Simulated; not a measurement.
# Cs4I12Re, a composed functional: a self-consistent calculation at fixed positions

Program: an electronic-structure code (development build), plane waves with its own PAW datasets. The cell is a crystal's, with a point defect. It was generated, and needn't be a real material.

## Input

Lengths are in Å, energies in eV and positions fractional. Keys for the starting density, mixing and convergence are left out.

```yaml
crystal:
  lattice:
    - [-5.516948, 11.147018, 5.909198]
    - [5.834468, 0.17638, 5.873958]
    - [6.123926, 5.933537, -0.113078]
  atoms:
    - { symbol: Cs, position: [0.129423, 0.362521, 0.245383] }
    - { symbol: Cs, position: [0.611125, 0.847859, 0.227935] }
    - { symbol: Cs, position: [0.371196, 0.103742, 0.750199] }
    - { symbol: Cs, position: [0.871115, 0.601663, 0.747563] }
    - { symbol: I, position: [0.389207, 0.629786, 0.231436] }
    - { symbol: I, position: [0.885263, 0.128419, 0.247516] }
    - { symbol: I, position: [0.12832, 0.872755, 0.205885] }
    - { symbol: I, position: [0.63134, 0.379439, 0.239595] }
    - { symbol: I, position: [0.112839, 0.873014, 0.77927] }
    - { symbol: I, position: [0.607297, 0.403111, 0.747966] }
    - { symbol: I, position: [0.395848, 0.603105, 0.737452] }
    - { symbol: I, position: [0.885509, 0.098185, 0.78119] }
    - { symbol: I, position: [0.112617, 0.327516, 0.791277] }
    - { symbol: I, position: [0.621804, 0.862597, 0.784476] }
    - { symbol: I, position: [0.381157, 0.148419, 0.235356] }
    - { symbol: I, position: [0.874393, 0.656275, 0.192377] }
    - { symbol: Re, position: [0.492314, 0.500107, 0.998204] }
kpoints:
  mp_grid: { grid: [2, 3, 3], shift: [0.5, 0.5, 0.5] }
magnetization:
  spin_polarized: false
scf:
  occupations: { method: fermi_dirac, width: 0.0258 }
  lower_state_search: "off"
hamiltonian:
  pseudopotentials: { kind: paw }
  xc: { exchange: r2scan, correlation: pbe }
total_charge: -1
basis:
  ecutwfc: 500
```

## Result

- Free energy: -123957.8579 eV per cell, -7291.6387 eV per atom (its zero depends on the PAW datasets)
- Energy extrapolated to zero smearing: -123957.8178 eV per cell
- Valence electrons: 256
- k-points at the start of the run: 9
- Spin: not polarised

Electrons near each atom are the smooth valence density's integral over a sphere (radii in Å: Cs 1.40, I 1.40, Re 1.40). The spheres may overlap, only waves up to 11 Å⁻¹ are summed, and the values aren't ionic charges.

| Atom | Electrons |
|---|---|
| Cs 1 | 6.69 |
| Cs 2 | 6.70 |
| Cs 3 | 6.69 |
| Cs 4 | 6.69 |
| I 5 | 15.12 |
| I 6 | 15.03 |
| I 7 | 15.02 |
| I 8 | 15.08 |
| I 9 | 15.03 |
| I 10 | 15.14 |
| I 11 | 15.13 |
| I 12 | 15.00 |
| I 13 | 15.03 |
| I 14 | 15.11 |
| I 15 | 15.12 |
| I 16 | 15.01 |
| Re 17 | 13.27 |

Long-wave Fourier components of the smooth valence density, as its integral over the cell times exp(-iG·r), in electrons:

| h k l | d, Å | Re | Im |
|---|---|---|---|
| 1 0 0 | 13.165 | -15.8 | 0.78 |
| 0 1 1 | 7.187 | -8.61 | 6.86 |
| 1 0 1 | 7.105 | -4.84 | 0.78 |
| 0 1 0 | 7.066 | -12.2 | 1.99 |
| 0 0 1 | 7.012 | 39.9 | 0.48 |
| 1 1 1 | 6.837 | 16.3 | 0.51 |
| 2 0 0 | 6.582 | 31.2 | 0.89 |
| 1 -1 0 | 6.560 | 34.9 | 0.30 |
| 1 1 0 | 5.938 | 47.0 | -6.95 |
| 1 -1 -1 | 5.886 | 44.7 | -10.2 |
| 2 0 1 | 5.696 | 45.0 | 4.75 |
| 1 0 -1 | 5.554 | -2.85 | -0.97 |
| 2 1 1 | 5.348 | -4.91 | -11.0 |
| 2 -1 0 | 5.131 | -14.3 | -0.45 |

This state isn't known to be the ground state.
